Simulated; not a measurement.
# Br4Zn8N4, PBE: a self-consistent calculation at fixed positions

Program: an electronic-structure code (development build), plane waves with its own PAW datasets. The cell is a slab in vacuum. It was generated, and needn't be a real material.

## Input

Lengths are in Å, energies in eV and positions fractional. Keys for the starting density, mixing and convergence are left out.

```yaml
crystal:
  lattice:
    - [6.173165, 0.0, 0.0]
    - [0.24555, 7.771903, 0.0]
    - [0.0, 0.0, 19.13056158]
  atoms:
    - { symbol: Br, position: [0.416311, 0.379791, 0.45538965] }
    - { symbol: Br, position: [0.563636, 0.611372, 0.61505797] }
    - { symbol: Br, position: [0.063427, 0.869829, 0.6169288] }
    - { symbol: Br, position: [0.911937, 0.118564, 0.45255188] }
    - { symbol: Zn, position: [0.61508, 0.676483, 0.44704539] }
    - { symbol: Zn, position: [0.344145, 0.308123, 0.60358077] }
    - { symbol: Zn, position: [0.852572, 0.168005, 0.60423941] }
    - { symbol: Zn, position: [0.118235, 0.81349, 0.44524375] }
    - { symbol: Zn, position: [0.461707, 0.963186, 0.54517527] }
    - { symbol: Zn, position: [0.514816, 0.029031, 0.38331995] }
    - { symbol: Zn, position: [0.029812, 0.464991, 0.3830712] }
    - { symbol: Zn, position: [0.964685, 0.521099, 0.54580151] }
    - { symbol: "N", position: [0.426675, 0.865944, 0.45430972] }
    - { symbol: "N", position: [0.54218, 0.111639, 0.61535664] }
    - { symbol: "N", position: [0.064282, 0.363219, 0.61596448] }
    - { symbol: "N", position: [0.92158, 0.626786, 0.45650549] }
kpoints:
  mp_grid: { grid: [3, 3, 1], shift: [0.5, 0.0, 0.0] }
magnetization:
  spin_polarized: false
scf:
  occupations: { method: fermi_dirac }
hamiltonian:
  pseudopotentials: { kind: paw }
  xc: pbe
basis:
  ecutwfc: 420
efield:
  axis: 3
  dipole_correction: true
```

## Result

- Free energy: -39219.2358 eV per cell, -2451.2022 eV per atom (its zero depends on the PAW datasets)
- Energy extrapolated to zero smearing: -39219.0557 eV per cell
- Valence electrons: 144
- k-points at the start of the run: 5
- Spin: not polarised

Electrons near each atom are the smooth valence density's integral over a sphere (radii in Å: Br 1.40, Zn 1.40, N 1.02). The spheres may overlap, only waves up to 11 Å⁻¹ are summed, and the values aren't ionic charges.

| Atom | Electrons |
|---|---|
| Br 1 | 6.03 |
| Br 2 | 5.99 |
| Br 3 | 6.00 |
| Br 4 | 6.02 |
| Zn 5 | 11.68 |
| Zn 6 | 11.78 |
| Zn 7 | 11.31 |
| Zn 8 | 11.48 |
| Zn 9 | 11.68 |
| Zn 10 | 11.08 |
| Zn 11 | 11.04 |
| Zn 12 | 11.57 |
| N 13 | 4.92 |
| N 14 | 4.73 |
| N 15 | 4.78 |
| N 16 | 4.88 |

Long-wave Fourier components of the smooth valence density, as its integral over the cell times exp(-iG·r), in electrons:

| h k l | d, Å | Re | Im |
|---|---|---|---|
| 0 0 1 | 19.131 | -122 | 6.59 |
| 0 0 2 | 9.565 | 66.9 | -7.73 |
| 0 1 0 | 7.772 | 0.68 | 0.05 |
| 0 1 1 | 7.200 | 12.8 | -2.72 |
| 0 1 -1 | 7.200 | -13.4 | -4.54 |
| 0 0 3 | 6.377 | -6.29 | 1.79 |
| 1 0 0 | 6.170 | -0.14 | -2.02 |
| 0 1 2 | 6.032 | -23.1 | 10.9 |
| 0 1 -2 | 6.032 | 22.0 | 13.7 |
| 1 0 1 | 5.872 | 0.20 | 1.82 |
| 1 0 -1 | 5.872 | 0.31 | 1.18 |
| 1 0 2 | 5.185 | -0.46 | -0.71 |
| 1 0 -2 | 5.185 | -0.55 | 0.21 |
| 0 1 3 | 4.930 | 27.2 | -19.7 |

This state isn't known to be the ground state.
